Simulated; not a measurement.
# LuSi2Cr2C, a composed functional: a self-consistent calculation at fixed positions

Program: an electronic-structure code (development build), plane waves with its own PAW datasets. The cell is a known structure type with other elements put in, then strained and with its atoms displaced. It was generated, and needn't be a real material.

## Input

Lengths are in Å, energies in eV and positions fractional. Keys for the starting density, mixing and convergence are left out.

```yaml
crystal:
  lattice:
    - [3.873924, 0.000504, 0.036986]
    - [0.000504, 3.800248, -0.108816]
    - [0.048716, -0.143326, 4.834877]
  atoms:
    - { symbol: Lu, position: [0.001819, 0.968083, 0.98354] }
    - { symbol: Si, position: [0.516079, 0.491303, 0.220088] }
    - { symbol: Si, position: [0.516053, 0.50825, 0.758399] }
    - { symbol: Cr, position: [0.994809, 0.485026, 0.509051] }
    - { symbol: Cr, position: [0.494136, 0.019658, 0.488347] }
    - { symbol: C, position: [0.004914, 0.009521, 0.48947] }
kpoints:
  mp_grid: { grid: [5, 5, 4], shift: [0.0, 0.0, 0.0] }
magnetization:
  spin_polarized: false
scf:
  occupations: { method: fermi_dirac }
  lower_state_search: "off"
hamiltonian:
  pseudopotentials: { kind: paw }
  xc: { exchange: r2scan, correlation: pbe }
basis:
  ecutwfc: 500
```

## Result

- Free energy: -23037.2383 eV per cell, -3839.5397 eV per atom (its zero depends on the PAW datasets)
- Energy extrapolated to zero smearing: -23037.1823 eV per cell
- Valence electrons: 65
- k-points at the start of the run: 51
- Spin: not polarised

Electrons near each atom are the smooth valence density's integral over a sphere (radii in Å: Lu 1.40, Si 1.40, Cr 1.40, C 1.06). The spheres may overlap, only waves up to 11 Å⁻¹ are summed, and the values aren't ionic charges.

| Atom | Electrons |
|---|---|
| Lu 1 | 23.13 |
| Si 2 | 4.16 |
| Si 3 | 4.36 |
| Cr 4 | 14.78 |
| Cr 5 | 14.71 |
| C 6 | 4.22 |

Long-wave Fourier components of the smooth valence density, as its integral over the cell times exp(-iG·r), in electrons:

| h k l | d, Å | Re | Im |
|---|---|---|---|
| 0 0 1 | 4.828 | -5.28 | 1.84 |
| 1 0 0 | 3.873 | 18.6 | 0.04 |
| 0 1 0 | 3.795 | 18.1 | 1.33 |
| 0 1 -1 | 3.072 | 14.9 | 5.43 |
| 1 0 1 | 3.051 | 14.6 | 2.82 |
| 1 0 -1 | 2.993 | 14.5 | -2.89 |
| 0 1 1 | 2.903 | 13.5 | 5.86 |
| 1 1 0 | 2.712 | 2.08 | 2.30 |
| 1 -1 0 | 2.709 | 2.04 | -4.42 |
| 1 -1 1 | 2.421 | 28.8 | -0.86 |
| 0 0 2 | 2.414 | 31.1 | 3.40 |
| 1 1 -1 | 2.393 | 28.5 | 1.73 |
| 1 1 1 | 2.337 | 27.6 | 4.66 |
| 1 -1 -1 | 2.309 | 27.2 | -3.75 |

This state isn't known to be the ground state.
